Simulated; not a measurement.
# TlCl, r2SCAN: a self-consistent calculation at fixed positions

Program: an electronic-structure code (development build), plane waves with its own PAW datasets. The cell is a known structure type with other elements put in, at an estimated volume. It was generated, and needn't be a real material.

## Input

Lengths are in Å, energies in eV and positions fractional. Keys for the starting density, mixing and convergence are left out.

```yaml
crystal:
  lattice:
    - [3.824193, 0.0, 0.0]
    - [0.0, 3.824193, 0.0]
    - [0.0, 0.0, 3.824193]
  atoms:
    - { symbol: Tl, position: [0.0, 0.0, 0.0] }
    - { symbol: Cl, position: [0.5, 0.5, 0.5] }
kpoints:
  mp_grid: { grid: [5, 5, 5], shift: [0.5, 0.5, 0.5] }
magnetization:
  spin_polarized: false
scf:
  occupations: { method: fermi_dirac }
  lower_state_search: "off"
hamiltonian:
  pseudopotentials: { kind: paw }
  xc: r2scan
basis:
  ecutwfc: 500
```

## Result

- Free energy: -12544.4548 eV per cell, -6272.2274 eV per atom (its zero depends on the PAW datasets)
- Energy extrapolated to zero smearing: -12544.4548 eV per cell
- Valence electrons: 20
- k-points at the start of the run: 10
- Spin: not polarised

Electrons near each atom are the smooth valence density's integral over a sphere (radii in Å: Tl 1.40, Cl 1.28). The spheres may overlap, only waves up to 11 Å⁻¹ are summed, and the values aren't ionic charges.

| Atom | Electrons |
|---|---|
| Tl 1 | 11.12 |
| Cl 2 | 6.18 |

Long-wave Fourier components of the smooth valence density, as its integral over the cell times exp(-iG·r), in electrons:

| h k l | d, Å | Re | Im |
|---|---|---|---|
| 0 0 1 | 3.824 | 3.86 | 0.00 |
| 0 1 0 | 3.824 | 3.86 | 0.00 |
| 1 0 0 | 3.824 | 3.86 | 0.00 |
| 0 1 1 | 2.704 | 9.16 | 0.00 |
| 0 1 -1 | 2.704 | 9.16 | 0.00 |
| 1 0 1 | 2.704 | 9.16 | 0.00 |
| 1 0 -1 | 2.704 | 9.16 | 0.00 |
| 1 1 0 | 2.704 | 9.16 | 0.00 |
| 1 -1 0 | 2.704 | 9.16 | 0.00 |
| 1 1 1 | 2.208 | 2.81 | 0.00 |
| 1 1 -1 | 2.208 | 2.81 | 0.00 |
| 1 -1 1 | 2.208 | 2.81 | 0.00 |
| 1 -1 -1 | 2.208 | 2.81 | 0.00 |
| 0 0 2 | 1.912 | 4.66 | 0.00 |

This state isn't known to be the ground state.
